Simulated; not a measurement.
# Cr3O8K, r2SCAN: a self-consistent calculation at fixed positions

Program: an electronic-structure code (development build), plane waves with its own PAW datasets. The cell is strained, with displaced atoms. It was generated, and needn't be a real material.

## Input

Lengths are in Å, energies in eV and positions fractional. Keys for the starting density, mixing and convergence are left out.

```yaml
crystal:
  lattice:
    - [4.380178, 2.844961, 0.008227]
    - [4.36488, -2.820993, 0.050854]
    - [0.627822, 0.061253, -7.688313]
  atoms:
    - { symbol: Cr, position: [0.618865, 0.621883, 0.712418] }
    - { symbol: Cr, position: [0.387739, 0.374926, 0.290018] }
    - { symbol: O, position: [0.216718, 0.225665, 0.46021] }
    - { symbol: O, position: [0.778425, 0.780527, 0.538996] }
    - { symbol: Cr, position: [0.99511, 0.002878, 0.500583] }
    - { symbol: K, position: [0.99595, 0.00892, 0.002154] }
    - { symbol: O, position: [0.271141, 0.771318, 0.675655] }
    - { symbol: O, position: [0.236193, 0.723401, 0.320052] }
    - { symbol: O, position: [0.726204, 0.239753, 0.324883] }
    - { symbol: O, position: [0.769002, 0.272902, 0.685636] }
    - { symbol: O, position: [0.690326, 0.696325, 0.899038] }
    - { symbol: O, position: [0.30944, 0.311896, 0.097466] }
kpoints:
  mp_grid: { grid: [4, 4, 3], shift: [0.0, 0.5, 0.5] }
magnetization:
  spin_polarized: false
scf:
  occupations: { method: fermi_dirac }
  lower_state_search: "off"
hamiltonian:
  pseudopotentials: { kind: paw }
  xc: r2scan
basis:
  ecutwfc: 500
```

## Result

- Free energy: -16239.8986 eV per cell, -1353.3249 eV per atom (its zero depends on the PAW datasets)
- Energy extrapolated to zero smearing: -16239.7647 eV per cell
- Valence electrons: 99
- k-points at the start of the run: 24
- Spin: not polarised

Electrons near each atom are the smooth valence density's integral over a sphere (radii in Å: Cr 1.40, O 0.95, K 1.40). The spheres may overlap, only waves up to 11 Å⁻¹ are summed, and the values aren't ionic charges.

| Atom | Electrons |
|---|---|
| Cr 1 | 15.95 |
| Cr 2 | 16.00 |
| O 3 | 5.59 |
| O 4 | 5.59 |
| Cr 5 | 13.85 |
| K 6 | 7.81 |
| O 7 | 5.70 |
| O 8 | 5.71 |
| O 9 | 5.75 |
| O 10 | 5.72 |
| O 11 | 5.66 |
| O 12 | 5.63 |

Long-wave Fourier components of the smooth valence density, as its integral over the cell times exp(-iG·r), in electrons:

| h k l | d, Å | Re | Im |
|---|---|---|---|
| 0 0 1 | 7.692 | -22.9 | 0.16 |
| 1 0 0 | 4.760 | -1.09 | 0.84 |
| 0 1 0 | 4.742 | -0.64 | -0.74 |
| 1 1 0 | 4.360 | 21.7 | -0.15 |
| 1 0 1 | 4.148 | -27.6 | 0.29 |
| 0 1 1 | 4.087 | -27.8 | 0.26 |
| 0 1 -1 | 3.987 | 17.1 | -0.48 |
| 1 0 -1 | 3.954 | 16.6 | -0.44 |
| 1 1 1 | 3.921 | 17.9 | -0.60 |
| 0 0 2 | 3.846 | -2.53 | 0.40 |
| 1 1 -1 | 3.677 | -37.1 | 0.16 |
| 1 0 2 | 3.073 | 28.7 | -0.87 |
| 0 1 2 | 3.028 | 29.4 | -0.92 |
| 1 1 2 | 2.997 | -11.9 | 0.51 |

This state isn't known to be the ground state.
